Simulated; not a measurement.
# Hf2S2Tl, r2SCAN: a self-consistent calculation at fixed positions

Program: an electronic-structure code (development build), plane waves with its own PAW datasets. The cell is a known structure type with other elements put in, at an estimated volume. It was generated, and needn't be a real material.

## Input

Lengths are in Å, energies in eV and positions fractional. Keys for the starting density, mixing and convergence are left out.

```yaml
crystal:
  lattice:
    - [0.0, 4.05809, 0.0]
    - [4.05809, 0.0, 0.0]
    - [2.029045, 2.029045, -6.833044]
  atoms:
    - { symbol: Hf, position: [0.75, 0.25, 0.5] }
    - { symbol: Hf, position: [0.25, 0.75, 0.5] }
    - { symbol: S, position: [0.36, 0.36, 0.28] }
    - { symbol: S, position: [0.64, 0.64, 0.72] }
    - { symbol: Tl, position: [0.0, 0.0, 0.0] }
kpoints:
  mp_grid: { grid: [5, 5, 3], shift: [0.0, 0.0, 0.0] }
magnetization:
  spin_polarized: false
scf:
  occupations: { method: fermi_dirac, width: 0.0142 }
  lower_state_search: "off"
hamiltonian:
  pseudopotentials: { kind: paw }
  xc: r2scan
basis:
  ecutwfc: 500
```

## Result

- Free energy: -44739.7693 eV per cell, -8947.9539 eV per atom (its zero depends on the PAW datasets)
- Energy extrapolated to zero smearing: -44739.7687 eV per cell
- Valence electrons: 77
- k-points at the start of the run: 24
- Spin: not polarised

Electrons near each atom are the smooth valence density's integral over a sphere (radii in Å: Hf 1.40, S 1.32, Tl 1.40). The spheres may overlap, only waves up to 11 Å⁻¹ are summed, and the values aren't ionic charges.

| Atom | Electrons |
|---|---|
| Hf 1 | 24.35 |
| Hf 2 | 24.35 |
| S 3 | 5.58 |
| S 4 | 5.58 |
| Tl 5 | 11.17 |

Long-wave Fourier components of the smooth valence density, as its integral over the cell times exp(-iG·r), in electrons:

| h k l | d, Å | Re | Im |
|---|---|---|---|
| 0 0 1 | 6.833 | -38.2 | 0.00 |
| 0 1 0 | 3.890 | 4.00 | 0.00 |
| 0 1 1 | 3.890 | 4.00 | 0.00 |
| 1 0 0 | 3.890 | 4.00 | 0.00 |
| 1 0 1 | 3.890 | 4.00 | 0.00 |
| 0 0 2 | 3.417 | 39.8 | 0.00 |
| 0 1 2 | 3.030 | 11.6 | 0.00 |
| 0 1 -1 | 3.030 | 11.6 | 0.00 |
| 1 0 2 | 3.030 | 11.6 | 0.00 |
| 1 0 -1 | 3.030 | 11.6 | 0.00 |
| 1 1 1 | 2.869 | -22.0 | 0.00 |
| 1 -1 0 | 2.869 | -22.0 | 0.00 |
| 1 1 0 | 2.646 | 37.0 | 0.00 |
| 1 1 2 | 2.646 | 37.0 | 0.00 |

This state isn't known to be the ground state.
